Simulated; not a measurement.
# Sb4Nd3Pt7, PBE: a self-consistent calculation at fixed positions

Program: an electronic-structure code (development build), plane waves with its own PAW datasets. The cell is a slab in vacuum. It was generated, and needn't be a real material.

## Input

Lengths are in Å, energies in eV and positions fractional. Keys for the starting density, mixing and convergence are left out.

```yaml
crystal:
  lattice:
    - [13.069941, 0.0, 0.0]
    - [0.019186, 4.380642, 0.0]
    - [0.0, 0.0, 21.76891279]
  atoms:
    - { symbol: Sb, position: [0.033095, 0.567553, 0.58047809] }
    - { symbol: Sb, position: [0.25561, 0.158015, 0.54240836] }
    - { symbol: Nd, position: [0.209998, 0.636189, 0.42738341] }
    - { symbol: Nd, position: [0.551567, 0.640365, 0.43505126] }
    - { symbol: Nd, position: [0.900582, 0.521956, 0.43350146] }
    - { symbol: Pt, position: [0.701032, 0.154871, 0.39046507] }
    - { symbol: Pt, position: [0.063213, 0.091339, 0.49311195] }
    - { symbol: Pt, position: [0.480719, 0.168696, 0.53130336] }
    - { symbol: Pt, position: [0.7944, 0.658075, 0.56868748] }
    - { symbol: Pt, position: [0.368811, 0.609933, 0.54773157] }
    - { symbol: Pt, position: [0.886821, 0.170066, 0.59447334] }
    - { symbol: Pt, position: [0.400365, 0.190228, 0.44239659] }
    - { symbol: Sb, position: [0.713432, 0.140936, 0.51034614] }
    - { symbol: Sb, position: [0.555662, 0.595411, 0.60953493] }
kpoints:
  mp_grid: { grid: [2, 4, 1], shift: [0.0, 0.0, 0.0] }
magnetization:
  spin_polarized: false
scf:
  occupations: { method: fermi_dirac }
  lower_state_search: "off"
hamiltonian:
  pseudopotentials: { kind: paw }
  xc: pbe
efield:
  axis: 3
  dipole_correction: true
basis:
  ecutwfc: 420
```

## Result

- Free energy: -135586.3620 eV per cell, -9684.7401 eV per atom (its zero depends on the PAW datasets)
- Energy extrapolated to zero smearing: -135585.2161 eV per cell
- Valence electrons: 228
- k-points at the start of the run: 6
- Spin: not polarised

Electrons near each atom are the smooth valence density's integral over a sphere (radii in Å: Sb 1.40, Nd 1.40, Pt 1.40). The spheres may overlap, only waves up to 11 Å⁻¹ are summed, and the values aren't ionic charges.

| Atom | Electrons |
|---|---|
| Sb 1 | 12.98 |
| Sb 2 | 13.20 |
| Nd 3 | 11.45 |
| Nd 4 | 11.51 |
| Nd 5 | 11.41 |
| Pt 6 | 16.87 |
| Pt 7 | 16.85 |
| Pt 8 | 17.42 |
| Pt 9 | 16.98 |
| Pt 10 | 17.15 |
| Pt 11 | 16.95 |
| Pt 12 | 17.28 |
| Sb 13 | 13.12 |
| Sb 14 | 12.92 |

Long-wave Fourier components of the smooth valence density, as its integral over the cell times exp(-iG·r), in electrons:

| h k l | d, Å | Re | Im |
|---|---|---|---|
| 0 0 1 | 21.769 | -205 | 12.2 |
| 1 0 0 | 13.070 | -16.3 | 13.7 |
| 1 0 1 | 11.205 | 12.7 | -0.23 |
| 1 0 -1 | 11.205 | 16.8 | -15.0 |
| 0 0 2 | 10.884 | 144 | -21.5 |
| 1 0 2 | 8.364 | -6.77 | -19.3 |
| 1 0 -2 | 8.364 | -15.2 | 4.77 |
| 0 0 3 | 7.256 | -68.4 | 25.8 |
| 2 0 0 | 6.535 | 6.15 | 18.7 |
| 1 0 3 | 6.344 | 1.26 | 34.7 |
| 1 0 -3 | 6.344 | 13.0 | 10.3 |
| 2 0 1 | 6.259 | -17.6 | -6.57 |
| 2 0 -1 | 6.259 | 5.49 | -29.5 |
| 2 0 2 | 5.603 | 25.0 | 0.18 |

This state isn't known to be the ground state.
